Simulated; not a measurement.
# S4Br4Sb4, a composed functional: a self-consistent calculation at fixed positions

Program: an electronic-structure code (development build), plane waves with its own PAW datasets. The cell is strained, with displaced atoms. It was generated, and needn't be a real material.

## Input

Lengths are in Å, energies in eV and positions fractional. Keys for the starting density, mixing and convergence are left out.

```yaml
crystal:
  lattice:
    - [8.320681, 0.000585, 0.089738]
    - [0.000693, 9.916564, 0.12068]
    - [0.043228, 0.049143, 3.745029]
  atoms:
    - { symbol: S, position: [0.830169, 0.084033, 0.256636] }
    - { symbol: S, position: [0.167036, 0.920532, 0.748073] }
    - { symbol: S, position: [0.338825, 0.418318, 0.264239] }
    - { symbol: S, position: [0.677943, 0.585118, 0.764458] }
    - { symbol: Br, position: [0.520157, 0.833374, 0.24176] }
    - { symbol: Br, position: [0.485895, 0.166219, 0.751205] }
    - { symbol: Br, position: [0.00779, 0.665751, 0.286397] }
    - { symbol: Br, position: [0.989496, 0.342894, 0.756067] }
    - { symbol: Sb, position: [0.119052, 0.140891, 0.232336] }
    - { symbol: Sb, position: [0.882359, 0.846596, 0.738116] }
    - { symbol: Sb, position: [0.62088, 0.356949, 0.265164] }
    - { symbol: Sb, position: [0.383299, 0.640846, 0.738387] }
kpoints:
  mp_grid: { grid: [2, 2, 5], shift: [0.5, 0.5, 0.5] }
magnetization:
  spin_polarized: false
scf:
  occupations: { method: methfessel_paxton, width: 0.1361 }
  lower_state_search: "off"
hamiltonian:
  pseudopotentials: { kind: paw }
  xc: { exchange: r2scan, correlation: pbe }
basis:
  ecutwfc: 500
```

## Result

- Free energy: -40791.8716 eV per cell, -3399.3226 eV per atom (its zero depends on the PAW datasets)
- Energy extrapolated to zero smearing: -40791.8716 eV per cell
- Valence electrons: 112
- k-points at the start of the run: 10
- Spin: not polarised

Electrons near each atom are the smooth valence density's integral over a sphere (radii in Å: S 1.32, Br 1.40, Sb 1.40). The spheres may overlap, only waves up to 11 Å⁻¹ are summed, and the values aren't ionic charges.

| Atom | Electrons |
|---|---|
| S 1 | 5.24 |
| S 2 | 5.26 |
| S 3 | 5.28 |
| S 4 | 5.24 |
| Br 5 | 6.08 |
| Br 6 | 6.08 |
| Br 7 | 6.11 |
| Br 8 | 6.07 |
| Sb 9 | 12.77 |
| Sb 10 | 12.79 |
| Sb 11 | 12.79 |
| Sb 12 | 12.76 |

Long-wave Fourier components of the smooth valence density, as its integral over the cell times exp(-iG·r), in electrons:

| h k l | d, Å | Re | Im |
|---|---|---|---|
| 0 1 0 | 9.914 | -0.99 | 0.66 |
| 1 0 0 | 8.319 | 0.17 | 0.87 |
| 1 -1 0 | 6.374 | 20.8 | -1.50 |
| 1 1 0 | 6.372 | 19.0 | -0.12 |
| 0 2 0 | 4.957 | -11.8 | -0.54 |
| 1 -2 0 | 4.259 | 17.5 | -1.55 |
| 1 2 0 | 4.258 | -18.3 | -1.64 |
| 2 0 0 | 4.160 | 12.5 | 0.15 |
| 2 -1 0 | 3.836 | 23.7 | -1.83 |
| 2 1 0 | 3.835 | -24.2 | -1.04 |
| 0 0 1 | 3.744 | -2.03 | 0.18 |
| 0 1 1 | 3.532 | -23.2 | -2.43 |
| 0 1 -1 | 3.473 | 26.2 | -0.76 |
| 1 0 1 | 3.443 | 0.91 | -0.56 |

This state isn't known to be the ground state.
